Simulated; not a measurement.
# Sb4K4Mn2, a composed functional: a self-consistent calculation at fixed positions

Program: an electronic-structure code (development build), plane waves with its own PAW datasets. The cell is a known structure type with other elements put in, at an estimated volume. It was generated, and needn't be a real material.

## Input

Lengths are in Å, energies in eV and positions fractional. Keys for the starting density, mixing and convergence are left out.

```yaml
crystal:
  lattice:
    - [0.0, 0.0, 6.745887]
    - [7.339698, 0.0, 0.0]
    - [3.669849, 6.922067, -3.372943]
  atoms:
    - { symbol: Sb, position: [0.8911, 0.31, 0.7822] }
    - { symbol: Sb, position: [0.1089, 0.69, 0.2178] }
    - { symbol: Sb, position: [0.6089, 0.0922, 0.2178] }
    - { symbol: Sb, position: [0.3911, 0.9078, 0.7822] }
    - { symbol: K, position: [0.1445, 0.1835, 0.289] }
    - { symbol: K, position: [0.8555, 0.8165, 0.711] }
    - { symbol: K, position: [0.3555, 0.4725, 0.711] }
    - { symbol: K, position: [0.6445, 0.5275, 0.289] }
    - { symbol: Mn, position: [0.25, 0.0, 0.0] }
    - { symbol: Mn, position: [0.75, 0.0, 0.0] }
kpoints:
  mp_grid: { grid: [3, 3, 3], shift: [0.0, 0.0, 0.5] }
magnetization:
  spin_polarized: false
scf:
  occupations: { method: cold, width: 0.0129 }
  lower_state_search: "off"
hamiltonian:
  pseudopotentials: { kind: paw }
  xc: { exchange: { pbe: 0.42, rpbe: 0.58 }, correlation: lyp }
basis:
  ecutwfc: 420
```

## Result

- Free energy: -39914.0678 eV per cell, -3991.4068 eV per atom (its zero depends on the PAW datasets)
- Energy extrapolated to zero smearing: -39914.0680 eV per cell
- Valence electrons: 126
- k-points at the start of the run: 8
- Spin: not polarised

Electrons near each atom are the smooth valence density's integral over a sphere (radii in Å: Sb 1.40, K 1.40, Mn 1.40). The spheres may overlap, only waves up to 11 Å⁻¹ are summed, and the values aren't ionic charges.

| Atom | Electrons |
|---|---|
| Sb 1 | 13.15 |
| Sb 2 | 13.15 |
| Sb 3 | 13.15 |
| Sb 4 | 13.15 |
| K 5 | 7.85 |
| K 6 | 7.85 |
| K 7 | 7.85 |
| K 8 | 7.85 |
| Mn 9 | 14.23 |
| Mn 10 | 14.23 |

Long-wave Fourier components of the smooth valence density, as its integral over the cell times exp(-iG·r), in electrons:

| h k l | d, Å | Re | Im |
|---|---|---|---|
| 0 0 1 | 6.922 | 31.1 | 0.00 |
| 0 1 0 | 6.485 | 31.1 | 0.00 |
| 0 1 1 | 6.485 | 31.1 | 0.00 |
| 1 1 1 | 4.035 | 19.6 | 0.00 |
| 1 1 -1 | 4.035 | -19.6 | 0.00 |
| 1 -1 0 | 4.035 | -19.6 | 0.00 |
| 1 -1 -2 | 4.035 | 19.6 | 0.00 |
| 0 1 2 | 3.907 | 28.2 | 0.00 |
| 0 1 -1 | 3.907 | 28.2 | 0.00 |
| 0 2 1 | 3.670 | -24.0 | 0.00 |
| 0 0 2 | 3.461 | -34.1 | 0.00 |
| 2 0 -1 | 3.373 | 39.0 | 0.00 |
| 0 2 0 | 3.242 | 18.3 | 0.00 |
| 0 2 2 | 3.242 | 18.3 | 0.00 |

This state isn't known to be the ground state.
